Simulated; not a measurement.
# CAsH5, PBEsol: a self-consistent calculation at fixed positions

Program: an electronic-structure code (development build), plane waves with its own PAW datasets. The system is an isolated atom, molecule or cluster in a periodic box.

## Input

Lengths are in Å, energies in eV and positions fractional. Keys for the starting density, mixing and convergence are left out.

```yaml
crystal:
  lattice:
    - [10.543021, 0.0, 0.0]
    - [0.0, 9.877575, 0.0]
    - [0.0, 0.0, 10.964638]
  atoms:
    - { symbol: C, position: [0.555534416, 0.537999004, 0.430242695] }
    - { symbol: As, position: [0.396301546, 0.546546655, 0.519512337] }
    - { symbol: H, position: [0.571740458, 0.436909626, 0.396674267] }
    - { symbol: H, position: [0.630975935, 0.56641271, 0.489194238] }
    - { symbol: H, position: [0.547791186, 0.606115011, 0.3548342] }
    - { symbol: H, position: [0.369024065, 0.393884989, 0.523761957] }
    - { symbol: H, position: [0.451847788, 0.554540698, 0.6451658] }
kpoints:
  mp_grid: { grid: [1, 1, 1], shift: [0.0, 0.0, 0.0] }
magnetization:
  spin_polarized: false
scf:
  occupations: { method: fermi_dirac }
  lower_state_search: "off"
hamiltonian:
  pseudopotentials: { kind: paw }
  xc: pbesol
basis:
  ecutwfc: 420
```

## Result

- Free energy: -5137.7607 eV per cell, -733.9658 eV per atom (its zero depends on the PAW datasets)
- Energy extrapolated to zero smearing: -5137.7607 eV per cell
- Valence electrons: 24
- k-points at the start of the run: 1
- Spin: not polarised

Electrons near each atom are the smooth valence density's integral over a sphere (radii in Å: C 1.06, As 1.40, H 0.66). The spheres may overlap, only waves up to 11 Å⁻¹ are summed, and the values aren't ionic charges.

| Atom | Electrons |
|---|---|
| C 1 | 4.53 |
| As 2 | 14.54 |
| H 3 | 0.88 |
| H 4 | 0.90 |
| H 5 | 0.89 |
| H 6 | 0.68 |
| H 7 | 0.71 |

Long-wave Fourier components of the smooth valence density, as its integral over the cell times exp(-iG·r), in electrons:

| h k l | d, Å | Re | Im |
|---|---|---|---|
| 0 0 1 | 10.965 | -21.7 | -0.34 |
| 1 0 0 | 10.543 | -19.0 | -7.10 |
| 0 1 0 | 9.878 | -21.6 | 5.40 |
| 1 0 1 | 7.600 | 19.5 | 7.52 |
| 1 0 -1 | 7.600 | 14.7 | 6.47 |
| 0 1 1 | 7.339 | 19.6 | -4.62 |
| 0 1 -1 | 7.339 | 19.6 | -5.08 |
| 1 1 0 | 7.208 | 18.8 | 2.09 |
| 1 -1 0 | 7.208 | 15.6 | 10.8 |
| 1 1 1 | 6.023 | -19.2 | -2.40 |
| 1 1 -1 | 6.023 | -14.9 | -2.54 |
| 1 -1 1 | 6.023 | -16.1 | -11.1 |
| 1 -1 -1 | 6.023 | -11.9 | -9.32 |
| 0 0 2 | 5.482 | 16.4 | 0.16 |

This state isn't known to be the ground state.
